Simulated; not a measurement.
# SiLiGa, revPBE: a self-consistent calculation at fixed positions

Program: an electronic-structure code (development build), plane waves with its own PAW datasets. The cell matches entry 1522611 of the Crystallography Open Database, at 0.995 times its volume per atom.

## Input

Lengths are in Å, energies in eV and positions fractional. Keys for the starting density, mixing and convergence are left out.

```yaml
crystal:
  lattice:
    - [0.0, 3.039861, 3.039861]
    - [3.039861, 0.0, 3.039861]
    - [3.039861, 3.039861, 0.0]
  atoms:
    - { symbol: Si, position: [0.5, 0.5, 0.5] }
    - { symbol: Li, position: [0.0, 0.0, 0.0] }
    - { symbol: Ga, position: [0.25, 0.25, 0.25] }
kpoints:
  mp_grid: { grid: [5, 5, 5], shift: [0.0, 0.0, 0.0] }
magnetization:
  spin_polarized: false
scf:
  occupations: { method: fermi_dirac }
  lower_state_search: "off"
hamiltonian:
  pseudopotentials: { kind: paw }
  xc: revpbe
basis:
  ecutwfc: 420
```

## Result

- Free energy: -4630.6114 eV per cell, -1543.5371 eV per atom (its zero depends on the PAW datasets)
- Energy extrapolated to zero smearing: -4630.6055 eV per cell
- Valence electrons: 20
- k-points at the start of the run: 10
- Spin: not polarised

Electrons near each atom are the smooth valence density's integral over a sphere (radii in Å: Si 1.40, Li 1.40, Ga 1.40). The spheres may overlap, only waves up to 11 Å⁻¹ are summed, and the values aren't ionic charges.

| Atom | Electrons |
|---|---|
| Si 1 | 3.17 |
| Li 2 | 2.73 |
| Ga 3 | 12.07 |

Long-wave Fourier components of the smooth valence density, as its integral over the cell times exp(-iG·r), in electrons:

| h k l | d, Å | Re | Im |
|---|---|---|---|
| 0 0 1 | 3.510 | 0.41 | -9.84 |
| 0 1 0 | 3.510 | 0.41 | -9.84 |
| 1 0 0 | 3.510 | 0.41 | -9.84 |
| 1 1 1 | 3.510 | 0.41 | 9.84 |
| 0 1 1 | 3.040 | -6.23 | 0.00 |
| 1 0 1 | 3.040 | -6.23 | 0.00 |
| 1 1 0 | 3.040 | -6.23 | 0.00 |
| 0 1 -1 | 2.150 | 8.93 | 0.00 |
| 1 0 -1 | 2.150 | 8.93 | 0.00 |
| 1 1 2 | 2.150 | 8.93 | 0.00 |
| 1 -1 0 | 2.150 | 8.93 | 0.00 |
| 1 2 1 | 2.150 | 8.93 | 0.00 |
| 2 1 1 | 2.150 | 8.93 | 0.00 |
| 0 1 2 | 1.833 | 1.56 | 6.37 |

This state isn't known to be the ground state.
